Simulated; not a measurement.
# Al4As4, PBE: a self-consistent calculation at fixed positions

Program: an electronic-structure code (development build), plane waves with its own PAW datasets. The cell is a known structure type with other elements put in, then strained and with its atoms displaced. It was generated, and needn't be a real material.

## Input

Lengths are in Å, energies in eV and positions fractional. Keys for the starting density, mixing and convergence are left out.

```yaml
crystal:
  lattice:
    - [6.4141, 0.011452, -0.024322]
    - [0.010567, 5.916739, 0.003524]
    - [-0.013627, 0.00214, 3.615652]
  atoms:
    - { symbol: Al, position: [0.191088, 0.012945, 0.284491] }
    - { symbol: Al, position: [0.805129, 0.008164, 0.75531] }
    - { symbol: Al, position: [0.691758, 0.478514, 0.754993] }
    - { symbol: Al, position: [0.293147, 0.502736, 0.239642] }
    - { symbol: As, position: [0.580787, 0.208694, 0.242864] }
    - { symbol: As, position: [0.41458, 0.808712, 0.720132] }
    - { symbol: As, position: [0.078474, 0.291648, 0.739334] }
    - { symbol: As, position: [0.934549, 0.707857, 0.288464] }
kpoints:
  mp_grid: { grid: [3, 3, 5], shift: [0.0, 0.0, 0.0] }
magnetization:
  spin_polarized: false
scf:
  occupations: { method: methfessel_paxton, width: 0.029 }
  lower_state_search: "off"
hamiltonian:
  pseudopotentials: { kind: paw }
  xc: pbe
basis:
  ecutwfc: 420
```

## Result

- Free energy: -21575.0452 eV per cell, -2696.8806 eV per atom (its zero depends on the PAW datasets)
- Energy extrapolated to zero smearing: -21575.0451 eV per cell
- Valence electrons: 72
- k-points at the start of the run: 23
- Spin: not polarised

Electrons near each atom are the smooth valence density's integral over a sphere (radii in Å: Al 1.40, As 1.40). The spheres may overlap, only waves up to 11 Å⁻¹ are summed, and the values aren't ionic charges.

| Atom | Electrons |
|---|---|
| Al 1 | 2.33 |
| Al 2 | 2.22 |
| Al 3 | 2.16 |
| Al 4 | 2.20 |
| As 5 | 14.36 |
| As 6 | 14.23 |
| As 7 | 14.39 |
| As 8 | 14.25 |

Long-wave Fourier components of the smooth valence density, as its integral over the cell times exp(-iG·r), in electrons:

| h k l | d, Å | Re | Im |
|---|---|---|---|
| 1 0 0 | 6.414 | 1.04 | -1.39 |
| 0 1 0 | 5.917 | 1.31 | -0.93 |
| 1 1 0 | 4.357 | -8.99 | 0.47 |
| 1 -1 0 | 4.341 | -11.9 | -1.38 |
| 0 0 1 | 3.616 | -5.14 | 0.13 |
| 2 0 0 | 3.207 | 21.6 | -0.94 |
| 1 0 -1 | 3.160 | -18.8 | 0.54 |
| 1 0 1 | 3.139 | 15.4 | 0.84 |
| 0 1 1 | 3.087 | 0.36 | -2.95 |
| 0 1 -1 | 3.083 | -0.22 | -4.94 |
| 0 2 0 | 2.958 | -31.8 | 1.73 |
| 2 1 0 | 2.824 | -30.7 | 1.87 |
| 2 -1 0 | 2.815 | 30.4 | 0.59 |
| 1 1 -1 | 2.788 | -31.2 | 2.38 |

This state isn't known to be the ground state.
